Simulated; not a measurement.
# Rb2Br6WTl, r2SCAN: a self-consistent calculation at fixed positions

Program: an electronic-structure code (development build), plane waves with its own PAW datasets. The cell is a crystal's, with a point defect. It was generated, and needn't be a real material.

## Input

Lengths are in Å, energies in eV and positions fractional. Keys for the starting density, mixing and convergence are left out.

```yaml
crystal:
  lattice:
    - [0.016449, 5.33733, 5.355654]
    - [5.38159, -0.016498, 5.388601]
    - [5.400771, 5.389458, -0.035679]
  atoms:
    - { symbol: Rb, position: [0.234029, 0.209219, 0.263914] }
    - { symbol: Rb, position: [0.766461, 0.739032, 0.740077] }
    - { symbol: Br, position: [0.755202, 0.252291, 0.26502] }
    - { symbol: Br, position: [0.219323, 0.750012, 0.246246] }
    - { symbol: Br, position: [0.243875, 0.790713, 0.761958] }
    - { symbol: Br, position: [0.760355, 0.246075, 0.772685] }
    - { symbol: Br, position: [0.239142, 0.239733, 0.745911] }
    - { symbol: Br, position: [0.758741, 0.770215, 0.246037] }
    - { symbol: W, position: [0.005802, 0.994468, 0.016894] }
    - { symbol: Tl, position: [0.474048, 0.488059, 0.603113] }
kpoints:
  mp_grid: { grid: [3, 3, 3], shift: [0.5, 0.0, 0.0] }
magnetization:
  spin_polarized: false
scf:
  occupations: { method: fermi_dirac, width: 0.1406 }
  lower_state_search: "off"
hamiltonian:
  pseudopotentials: { kind: paw }
  xc: r2scan
basis:
  ecutwfc: 500
```

## Result

- Free energy: -45177.3116 eV per cell, -4517.7312 eV per atom (its zero depends on the PAW datasets)
- Energy extrapolated to zero smearing: -45177.0571 eV per cell
- Valence electrons: 87
- k-points at the start of the run: 14
- Spin: not polarised

Electrons near each atom are the smooth valence density's integral over a sphere (radii in Å: Rb 1.40, Br 1.40, W 1.40, Tl 1.40). The spheres may overlap, only waves up to 11 Å⁻¹ are summed, and the values aren't ionic charges.

| Atom | Electrons |
|---|---|
| Rb 1 | 7.44 |
| Rb 2 | 7.43 |
| Br 3 | 6.12 |
| Br 4 | 6.24 |
| Br 5 | 6.31 |
| Br 6 | 6.27 |
| Br 7 | 6.21 |
| Br 8 | 6.17 |
| W 9 | 12.40 |
| Tl 10 | 11.47 |

Long-wave Fourier components of the smooth valence density, as its integral over the cell times exp(-iG·r), in electrons:

| h k l | d, Å | Re | Im |
|---|---|---|---|
| 0 0 1 | 6.255 | 2.70 | 5.17 |
| 0 1 0 | 6.226 | 4.78 | -0.43 |
| 1 1 1 | 6.200 | 4.87 | 2.59 |
| 1 0 0 | 6.175 | 5.00 | -2.01 |
| 1 1 0 | 5.390 | 18.9 | -0.06 |
| 0 1 1 | 5.383 | 17.5 | -6.64 |
| 1 0 1 | 5.371 | 17.8 | -6.76 |
| 0 1 -1 | 3.829 | 17.7 | 8.29 |
| 1 1 2 | 3.815 | 16.1 | -4.96 |
| 1 0 -1 | 3.809 | 17.2 | 7.37 |
| 1 2 1 | 3.808 | 19.6 | 2.98 |
| 1 -1 0 | 3.790 | 20.1 | -2.86 |
| 2 1 1 | 3.780 | 19.7 | -4.25 |
| 1 1 -1 | 3.263 | 3.72 | -4.55 |

This state isn't known to be the ground state.
